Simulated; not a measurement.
# SrO6GeTe, PBE: a self-consistent calculation at fixed positions

Program: an electronic-structure code (development build), plane waves with its own PAW datasets. The cell is strained, with displaced atoms. It was generated, and needn't be a real material.

## Input

Lengths are in Å, energies in eV and positions fractional. Keys for the starting density, mixing and convergence are left out.

```yaml
crystal:
  lattice:
    - [2.588041, 4.47703, 0.00765]
    - [-2.419664, 4.379817, -0.036287]
    - [0.046871, -0.017638, 5.395127]
  atoms:
    - { symbol: Sr, position: [0.008098, 0.951068, 0.007103] }
    - { symbol: O, position: [0.410166, 0.611244, 0.293954] }
    - { symbol: O, position: [0.941864, 0.463167, 0.288233] }
    - { symbol: O, position: [0.6472, 0.970338, 0.294378] }
    - { symbol: O, position: [0.976651, 0.65476, 0.678601] }
    - { symbol: O, position: [0.623867, 0.380057, 0.680784] }
    - { symbol: O, position: [0.326846, 0.0521, 0.713121] }
    - { symbol: Ge, position: [0.659493, 0.657238, 0.491924] }
    - { symbol: Te, position: [0.383686, 0.301173, 0.523669] }
kpoints:
  mp_grid: { grid: [4, 4, 4], shift: [0.5, 0.5, 0.0] }
magnetization:
  spin_polarized: false
scf:
  occupations: { method: fermi_dirac }
  lower_state_search: "off"
hamiltonian:
  pseudopotentials: { kind: paw }
  xc: pbe
basis:
  ecutwfc: 420
```

## Result

- Free energy: -18220.5195 eV per cell, -2024.5022 eV per atom (its zero depends on the PAW datasets)
- Energy extrapolated to zero smearing: -18220.5195 eV per cell
- Valence electrons: 76
- k-points at the start of the run: 32
- Spin: not polarised

Electrons near each atom are the smooth valence density's integral over a sphere (radii in Å: Sr 1.40, O 0.95, Ge 1.40, Te 1.40). The spheres may overlap, only waves up to 11 Å⁻¹ are summed, and the values aren't ionic charges.

| Atom | Electrons |
|---|---|
| Sr 1 | 8.08 |
| O 2 | 5.79 |
| O 3 | 5.79 |
| O 4 | 5.78 |
| O 5 | 5.73 |
| O 6 | 5.99 |
| O 7 | 5.83 |
| Ge 8 | 15.33 |
| Te 9 | 15.67 |

Long-wave Fourier components of the smooth valence density, as the integral over the cell of the density times exp(-iG·r), in electrons:

| h k l | d, Å | Re | Im |
|---|---|---|---|
| 0 0 1 | 5.394 | -27.6 | 0.19 |
| 1 0 0 | 4.430 | -11.7 | 4.38 |
| 1 1 0 | 4.426 | -8.13 | 2.17 |
| 0 1 0 | 4.286 | -9.51 | 2.50 |
| 1 0 1 | 3.444 | 23.8 | -3.31 |
| 1 1 -1 | 3.433 | 15.9 | 0.52 |
| 1 1 1 | 3.410 | 12.2 | 0.69 |
| 1 0 -1 | 3.403 | 14.1 | -3.93 |
| 0 1 -1 | 3.386 | 10.6 | -0.25 |
| 0 1 1 | 3.326 | 21.4 | 3.70 |
| 0 0 2 | 2.697 | 1.14 | -3.83 |
| 2 1 0 | 2.586 | 6.24 | -0.90 |
| 1 -1 0 | 2.502 | 12.1 | -9.96 |
| 1 2 0 | 2.500 | 8.47 | 3.84 |

This state isn't known to be the ground state.
